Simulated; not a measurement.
# LuRh2Si2, r2SCAN0: a self-consistent calculation at fixed positions

Program: an electronic-structure code (development build), plane waves with its own PAW datasets. The cell is a known structure type with other elements put in, at an estimated volume. It was generated, and needn't be a real material.

## Input

Lengths are in Å, energies in eV and positions fractional. Keys for the starting density, mixing and convergence are left out.

```yaml
crystal:
  lattice:
    - [0.0, 3.987345, 0.0]
    - [3.987345, 0.0, 0.0]
    - [1.993672, 1.993672, -4.97482]
  atoms:
    - { symbol: Lu, position: [0.0, 0.0, 0.0] }
    - { symbol: Rh, position: [0.75, 0.25, 0.5] }
    - { symbol: Rh, position: [0.25, 0.75, 0.5] }
    - { symbol: Si, position: [0.3755, 0.3755, 0.249] }
    - { symbol: Si, position: [0.6245, 0.6245, 0.751] }
kpoints:
  mp_grid: { grid: [3, 3, 3], shift: [0, 0, 0] }
magnetization:
  spin_polarized: false
scf:
  occupations: { method: methfessel_paxton, width: 0.2471 }
hamiltonian:
  pseudopotentials: { kind: paw }
  xc: r2scan0
basis:
  ecutwfc: 500
```

## Result

The hybrid ran on the mesh above. Its free energy and density were then corrected to a 5×5×4 mesh, by adding the change that an r2SCAN run showed between the two meshes.

- Free energy: -28850.6727 eV per cell, -5770.1345 eV per atom (its zero depends on the PAW datasets)
- Valence electrons: 67
- k-points at the start of the run: 6
- Spin: not polarised

Electrons near each atom are the smooth valence density's integral over a sphere (radii in Å: Lu 1.40, Rh 1.40, Si 1.40). The spheres may overlap, only waves up to 11 Å⁻¹ are summed, and the values aren't ionic charges.

| Atom | Electrons |
|---|---|
| Lu 1 | 22.75 |
| Rh 2 | 16.75 |
| Rh 3 | 16.75 |
| Si 4 | 4.00 |
| Si 5 | 4.00 |

Long-wave Fourier components of the smooth valence density, as its integral over the cell times exp(-iG·r), in electrons:

| h k l | d, Å | Re | Im |
|---|---|---|---|
| 0 0 1 | 4.975 | -7.26 | 0.00 |
| 0 1 0 | 3.701 | 16.6 | 0.00 |
| 0 1 1 | 3.701 | 16.6 | 0.00 |
| 1 0 0 | 3.701 | 16.6 | 0.00 |
| 1 0 1 | 3.701 | 16.6 | 0.00 |
| 1 1 1 | 2.820 | -2.14 | 0.00 |
| 1 -1 0 | 2.820 | -2.14 | 0.00 |
| 0 1 2 | 2.550 | 16.3 | 0.00 |
| 0 1 -1 | 2.550 | 16.3 | 0.00 |
| 1 0 2 | 2.550 | 16.3 | 0.00 |
| 1 0 -1 | 2.550 | 16.3 | 0.00 |
| 0 0 2 | 2.487 | 31.8 | 0.00 |
| 1 1 2 | 2.453 | 32.5 | 0.00 |
| 1 1 0 | 2.453 | 32.5 | 0.00 |

This state isn't known to be the ground state.
